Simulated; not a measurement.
# Ge4Rh4Y4, r2SCAN: a self-consistent calculation at fixed positions

Program: an electronic-structure code (development build), plane waves with its own PAW datasets. The cell is a known structure type with other elements put in, at an estimated volume. It was generated, and needn't be a real material.

## Input

Lengths are in Å, energies in eV and positions fractional. Keys for the starting density, mixing and convergence are left out.

```yaml
crystal:
  lattice:
    - [6.961067, 0.0, 0.0]
    - [0.0, 4.336258, 0.0]
    - [0.0, 0.0, 7.496383]
  atoms:
    - { symbol: Ge, position: [0.3068, 0.25, 0.4128] }
    - { symbol: Ge, position: [0.1932, 0.75, 0.9128] }
    - { symbol: Ge, position: [0.8068, 0.25, 0.0872] }
    - { symbol: Ge, position: [0.6932, 0.75, 0.5872] }
    - { symbol: Rh, position: [0.1985, 0.25, 0.0843] }
    - { symbol: Rh, position: [0.3015, 0.75, 0.5843] }
    - { symbol: Rh, position: [0.6985, 0.25, 0.4157] }
    - { symbol: Rh, position: [0.8015, 0.75, 0.9157] }
    - { symbol: "Y", position: [0.9894, 0.25, 0.7039] }
    - { symbol: "Y", position: [0.5106, 0.75, 0.2039] }
    - { symbol: "Y", position: [0.4894, 0.25, 0.7961] }
    - { symbol: "Y", position: [0.0106, 0.75, 0.2961] }
kpoints:
  mp_grid: { grid: [3, 4, 3], shift: [0.5, 0.0, 0.5] }
magnetization:
  spin_polarized: false
scf:
  occupations: { method: fermi_dirac }
  lower_state_search: "off"
hamiltonian:
  pseudopotentials: { kind: paw }
  xc: r2scan
basis:
  ecutwfc: 500
```

## Result

- Free energy: -58324.0079 eV per cell, -4860.3340 eV per atom (its zero depends on the PAW datasets)
- Energy extrapolated to zero smearing: -58323.8665 eV per cell
- Valence electrons: 168
- k-points at the start of the run: 12
- Spin: not polarised

Electrons near each atom are the smooth valence density's integral over a sphere (radii in Å: Ge 1.40, Rh 1.40, Y 1.40). The spheres may overlap, only waves up to 11 Å⁻¹ are summed, and the values aren't ionic charges.

| Atom | Electrons |
|---|---|
| Ge 1 | 13.24 |
| Ge 2 | 13.24 |
| Ge 3 | 13.24 |
| Ge 4 | 13.24 |
| Rh 5 | 16.44 |
| Rh 6 | 16.44 |
| Rh 7 | 16.44 |
| Rh 8 | 16.44 |
| Y 9 | 8.93 |
| Y 10 | 8.93 |
| Y 11 | 8.93 |
| Y 12 | 8.93 |

Long-wave Fourier components of the smooth valence density, as its integral over the cell times exp(-iG·r), in electrons:

| h k l | d, Å | Re | Im |
|---|---|---|---|
| 1 0 1 | 5.101 | 21.0 | 0.00 |
| 1 0 -1 | 5.101 | 21.0 | 0.00 |
| 0 1 1 | 3.753 | -23.0 | 0.00 |
| 0 1 -1 | 3.753 | 23.0 | 0.00 |
| 0 0 2 | 3.748 | 22.5 | 0.00 |
| 2 0 0 | 3.481 | -46.1 | 0.00 |
| 1 1 1 | 3.304 | -5.75 | 0.00 |
| 1 1 -1 | 3.304 | -5.75 | 0.00 |
| 1 -1 1 | 3.304 | 5.75 | 0.00 |
| 1 -1 -1 | 3.304 | 5.75 | 0.00 |
| 1 0 2 | 3.300 | -3.48 | 0.00 |
| 1 0 -2 | 3.300 | 3.48 | 0.00 |
| 2 0 1 | 3.157 | -2.86 | 0.00 |
| 2 0 -1 | 3.157 | 2.86 | 0.00 |

This state isn't known to be the ground state.
